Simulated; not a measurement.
# PtMnSb, a composed functional: a self-consistent calculation at fixed positions

Program: an electronic-structure code (development build), plane waves with its own PAW datasets. The cell matches entry 1538917 of the Crystallography Open Database, at 1.013 times its volume per atom.

## Input

Lengths are in Å, energies in eV and positions fractional. Keys for the starting density, mixing and convergence are left out.

```yaml
crystal:
  lattice:
    - [0.0, 3.11060895, 3.11060895]
    - [3.11060895, 0.0, 3.11060895]
    - [3.11060895, 3.11060895, 0.0]
  atoms:
    - { symbol: Pt, position: [0.25, 0.25, 0.25] }
    - { symbol: Mn, position: [0.0, 0.0, 0.0] }
    - { symbol: Sb, position: [0.5, 0.5, 0.5] }
kpoints:
  mp_grid: { grid: [5, 5, 5], shift: [0.0, 0.0, 0.0] }
magnetization:
  spin_polarized: false
scf:
  occupations: { method: fermi_dirac }
  lower_state_search: "off"
hamiltonian:
  pseudopotentials: { kind: paw }
  xc: { exchange: { b88: 0.51, rpw86: 0.49 }, correlation: pbesol }
basis:
  ecutwfc: 420
```

## Result

- Free energy: -23044.4429 eV per cell, -7681.4810 eV per atom (its zero depends on the PAW datasets)
- Energy extrapolated to zero smearing: -23044.2910 eV per cell
- Valence electrons: 48
- k-points at the start of the run: 10
- Spin: not polarised

Electrons near each atom are the smooth valence density's integral over a sphere (radii in Å: Pt 1.40, Mn 1.40, Sb 1.40). The spheres may overlap, only waves up to 11 Å⁻¹ are summed, and the values aren't ionic charges.

| Atom | Electrons |
|---|---|
| Pt 1 | 17.14 |
| Mn 2 | 14.27 |
| Sb 3 | 13.20 |

Long-wave Fourier components of the smooth valence density, as its integral over the cell times exp(-iG·r), in electrons:

| h k l | d, Å | Re | Im |
|---|---|---|---|
| 0 1 0 | 3.592 | 1.37 | -12.6 |
| 1 0 0 | 3.592 | 1.37 | -12.6 |
| 1 1 1 | 3.592 | 1.37 | 12.6 |
| 0 0 1 | 3.592 | 1.37 | -12.6 |
| 0 1 1 | 3.111 | 8.54 | 0.00 |
| 1 0 1 | 3.111 | 8.54 | 0.00 |
| 1 1 0 | 3.111 | 8.54 | 0.00 |
| 0 1 -1 | 2.200 | 22.2 | 0.00 |
| 1 0 -1 | 2.200 | 22.2 | 0.00 |
| 1 1 2 | 2.200 | 22.2 | 0.00 |
| 1 2 1 | 2.200 | 22.2 | 0.00 |
| 1 -1 0 | 2.200 | 22.2 | 0.00 |
| 2 1 1 | 2.200 | 22.2 | 0.00 |
| 0 1 2 | 1.876 | 1.65 | 5.54 |

This state isn't known to be the ground state.
